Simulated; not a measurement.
# Tl2S4Cr2, r2SCAN +U: a self-consistent calculation at fixed positions

Program: an electronic-structure code (development build), plane waves with its own PAW datasets. The cell is a known structure type with other elements put in, at an estimated volume. It was generated, and needn't be a real material.

## Input

Lengths are in Å, energies in eV and positions fractional. Keys for the starting density, mixing and convergence are left out.

```yaml
crystal:
  lattice:
    - [0.0, 5.61793853, 0.0]
    - [5.61793853, 0.0, 0.0]
    - [2.80896977, 2.80896977, -5.62346561]
  atoms:
    - { symbol: Tl, position: [0.5, 0.5, 0.0] }
    - { symbol: Tl, position: [0.25, 0.75, 0.5] }
    - { symbol: S, position: [0.375, 0.315, 0.75] }
    - { symbol: S, position: [0.685, 0.125, 0.25] }
    - { symbol: S, position: [0.875, 0.935, 0.75] }
    - { symbol: S, position: [0.065, 0.625, 0.25] }
    - { symbol: Cr, position: [0.0, 0.0, 0.0] }
    - { symbol: Cr, position: [0.75, 0.25, 0.5] }
kpoints:
  mp_grid: { grid: [4, 4, 3], shift: [0.5, 0.5, 0.0] }
magnetization:
  spin_polarized: true
scf:
  occupations: { method: fermi_dirac }
hamiltonian:
  pseudopotentials: { kind: paw }
  xc: r2scan
  hubbard: { projectors: atomic, sites: [{ species: Cr, l: d, u_eff: 5.35 }] }
basis:
  ecutwfc: 500
```

## Result

- Free energy: -33302.6820 eV per cell, -4162.8352 eV per atom (its zero depends on the PAW datasets)
- Energy extrapolated to zero smearing: -33302.6077 eV per cell
- Valence electrons: 78
- k-points at the start of the run: 16
- Spin: collinear
- Total spin moment of the cell: about 7.6 μB

Electrons near each atom are the smooth valence density's integral over a sphere (radii in Å: Tl 1.40, S 1.32, Cr 1.40). The spheres may overlap, only waves up to 11 Å⁻¹ are summed, and the values aren't ionic charges. The spin moments are the program's own, from other spheres that don't overlap.

| Atom | Electrons | Spin moment, μB |
|---|---|---|
| Tl 1 | 11.32 | -0.02 |
| Tl 2 | 11.32 | -0.02 |
| S 3 | 5.51 | -0.20 |
| S 4 | 5.51 | -0.20 |
| S 5 | 5.51 | -0.20 |
| S 6 | 5.51 | -0.20 |
| Cr 7 | 13.64 | 3.44 |
| Cr 8 | 13.64 | 3.44 |

Long-wave Fourier components of the smooth valence density, as the integral over the cell of the density times exp(-iG·r), in electrons:

| h k l | d, Å | Re | Im |
|---|---|---|---|
| 0 1 1 | 5.026 | 4.17 | 4.17 |
| 1 0 0 | 5.026 | 4.17 | 4.17 |
| 1 0 1 | 5.026 | 4.17 | -4.17 |
| 0 1 0 | 5.026 | 4.17 | -4.17 |
| 1 1 0 | 3.245 | 34.7 | 11.2 |
| 1 1 2 | 3.245 | 34.7 | -11.2 |
| 1 -1 -1 | 3.245 | 34.7 | -11.2 |
| 1 -1 1 | 3.245 | 34.7 | 11.2 |
| 0 1 2 | 3.118 | 0.98 | -0.98 |
| 0 1 -1 | 3.118 | 0.98 | 0.98 |
| 1 0 2 | 3.118 | 0.98 | 0.98 |
| 1 0 -1 | 3.118 | 0.98 | -0.98 |
| 0 0 2 | 2.812 | 21.7 | 0.00 |
| 0 2 1 | 2.809 | 22.9 | 0.00 |

This state isn't known to be the ground state.
